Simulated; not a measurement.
# Co2CrGa, r2SCAN: a self-consistent calculation at fixed positions

Program: an electronic-structure code (development build), plane waves with its own PAW datasets. The cell is a slab in vacuum. It was generated, and needn't be a real material.

## Input

Lengths are in Å, energies in eV and positions fractional. Keys for the starting density, mixing and convergence are left out.

```yaml
crystal:
  lattice:
    - [4.098515, 0.0, 0.0]
    - [-2.017562, -3.395954, 0.0]
    - [0.0, 0.0, 13.650893]
  atoms:
    - { symbol: Co, position: [0.458064, 0.402422, 0.152362] }
    - { symbol: Co, position: [0.202853, 0.801151, 0.022277] }
    - { symbol: Cr, position: [0.898644, 0.136983, 0.083474] }
    - { symbol: Ga, position: [0.162712, 0.749555, 0.219365] }
kpoints:
  mp_grid: { grid: [5, 5, 1], shift: [0.0, 0.5, 0.0] }
magnetization:
  spin_polarized: false
scf:
  occupations: { method: fermi_dirac }
  lower_state_search: "off"
hamiltonian:
  pseudopotentials: { kind: paw }
  xc: r2scan
basis:
  ecutwfc: 500
```

## Result

- Free energy: -17430.0451 eV per cell, -4357.5113 eV per atom (its zero depends on the PAW datasets)
- Energy extrapolated to zero smearing: -17429.9338 eV per cell
- Valence electrons: 61
- k-points at the start of the run: 13
- Spin: not polarised

Electrons near each atom are the smooth valence density's integral over a sphere (radii in Å: Co 1.39, Cr 1.40, Ga 1.40). The spheres may overlap, only waves up to 11 Å⁻¹ are summed, and the values aren't ionic charges.

| Atom | Electrons |
|---|---|
| Co 1 | 16.76 |
| Co 2 | 16.36 |
| Cr 3 | 13.38 |
| Ga 4 | 11.94 |

Long-wave Fourier components of the smooth valence density, as its integral over the cell times exp(-iG·r), in electrons:

| h k l | d, Å | Re | Im |
|---|---|---|---|
| 0 0 1 | 13.651 | 40.4 | -35.3 |
| 0 0 2 | 6.825 | 5.22 | -35.0 |
| 0 0 3 | 4.550 | -6.78 | -12.4 |
| 1 0 0 | 3.524 | 4.19 | -18.7 |
| 1 -1 0 | 3.495 | -5.74 | -7.28 |
| 0 0 4 | 3.413 | 2.81 | -0.71 |
| 1 0 1 | 3.412 | -5.40 | -10.0 |
| 1 0 -1 | 3.412 | 14.2 | -12.1 |
| 0 1 0 | 3.396 | -0.25 | 6.83 |
| 1 -1 1 | 3.385 | -9.08 | -3.61 |
| 1 -1 -1 | 3.385 | 0.28 | -1.54 |
| 0 1 1 | 3.296 | 4.49 | 8.29 |
| 0 1 -1 | 3.296 | 2.32 | -1.72 |
| 1 0 2 | 3.131 | 2.36 | 1.62 |

This state isn't known to be the ground state.
